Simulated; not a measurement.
# Eu4Se8Ge2, PBE: a self-consistent calculation at fixed positions

Program: an electronic-structure code (development build), plane waves with its own PAW datasets. The cell is strained, with displaced atoms. It was generated, and needn't be a real material.

## Input

Lengths are in Å, energies in eV and positions fractional. Keys for the starting density, mixing and convergence are left out.

```yaml
crystal:
  lattice:
    - [7.036336, 0.042574, 0.053627]
    - [0.043128, 7.074003, -0.019869]
    - [-2.578077, -0.038455, 8.050626]
  atoms:
    - { symbol: Eu, position: [0.746611, 0.210532, 0.044989] }
    - { symbol: Eu, position: [0.265201, 0.722769, 0.946558] }
    - { symbol: Eu, position: [0.742978, 0.187317, 0.56444] }
    - { symbol: Eu, position: [0.232091, 0.711657, 0.413983] }
    - { symbol: Se, position: [0.063877, 0.292099, 0.399856] }
    - { symbol: Se, position: [0.91055, 0.767564, 0.625989] }
    - { symbol: Se, position: [0.059628, 0.286383, 0.889824] }
    - { symbol: Se, position: [0.888359, 0.781924, 0.069759] }
    - { symbol: Se, position: [0.446135, 0.463454, 0.240424] }
    - { symbol: Se, position: [0.525221, 0.981398, 0.778266] }
    - { symbol: Ge, position: [0.263763, 0.228648, 0.217133] }
    - { symbol: Ge, position: [0.73436, 0.749718, 0.789021] }
    - { symbol: Se, position: [0.497435, 0.990915, 0.236605] }
    - { symbol: Se, position: [0.491059, 0.493167, 0.762798] }
kpoints:
  mp_grid: { grid: [3, 3, 3], shift: [0.0, 0.5, 0.0] }
magnetization:
  spin_polarized: false
scf:
  occupations: { method: fermi_dirac }
  lower_state_search: "off"
hamiltonian:
  pseudopotentials: { kind: paw }
  xc: pbe
basis:
  ecutwfc: 420
```

## Result

- Free energy: -87395.8602 eV per cell, -6242.5614 eV per atom (its zero depends on the PAW datasets)
- Energy extrapolated to zero smearing: -87394.0539 eV per cell
- Valence electrons: 224
- k-points at the start of the run: 14
- Spin: not polarised

Electrons near each atom are the smooth valence density's integral over a sphere (radii in Å: Eu 1.40, Se 1.40, Ge 1.40). The spheres may overlap, only waves up to 11 Å⁻¹ are summed, and the values aren't ionic charges.

| Atom | Electrons |
|---|---|
| Eu 1 | 14.71 |
| Eu 2 | 14.71 |
| Eu 3 | 14.70 |
| Eu 4 | 14.67 |
| Se 5 | 15.05 |
| Se 6 | 15.27 |
| Se 7 | 14.98 |
| Se 8 | 15.12 |
| Se 9 | 15.37 |
| Se 10 | 15.30 |
| Ge 11 | 13.41 |
| Ge 12 | 13.64 |
| Se 13 | 15.12 |
| Se 14 | 15.04 |

Long-wave Fourier components of the smooth valence density, as its integral over the cell times exp(-iG·r), in electrons:

| h k l | d, Å | Re | Im |
|---|---|---|---|
| 0 0 1 | 8.070 | 16.5 | 3.74 |
| 0 1 0 | 7.074 | 2.55 | -0.03 |
| 1 0 0 | 6.717 | -9.78 | 2.69 |
| 1 0 -1 | 6.139 | 28.8 | 0.56 |
| 0 1 -1 | 5.335 | 29.4 | 4.00 |
| 0 1 1 | 5.304 | -23.4 | 3.81 |
| 1 1 0 | 4.895 | -4.48 | 23.4 |
| 1 -1 0 | 4.847 | -3.98 | 25.2 |
| 1 1 -1 | 4.667 | -7.72 | -2.36 |
| 1 -1 -1 | 4.606 | 8.74 | -3.36 |
| 1 0 1 | 4.541 | -40.2 | 5.77 |
| 0 0 2 | 4.035 | -22.3 | 8.63 |
| 1 0 -2 | 4.029 | 17.4 | 7.31 |
| 1 1 1 | 3.827 | -1.76 | -1.86 |

This state isn't known to be the ground state.
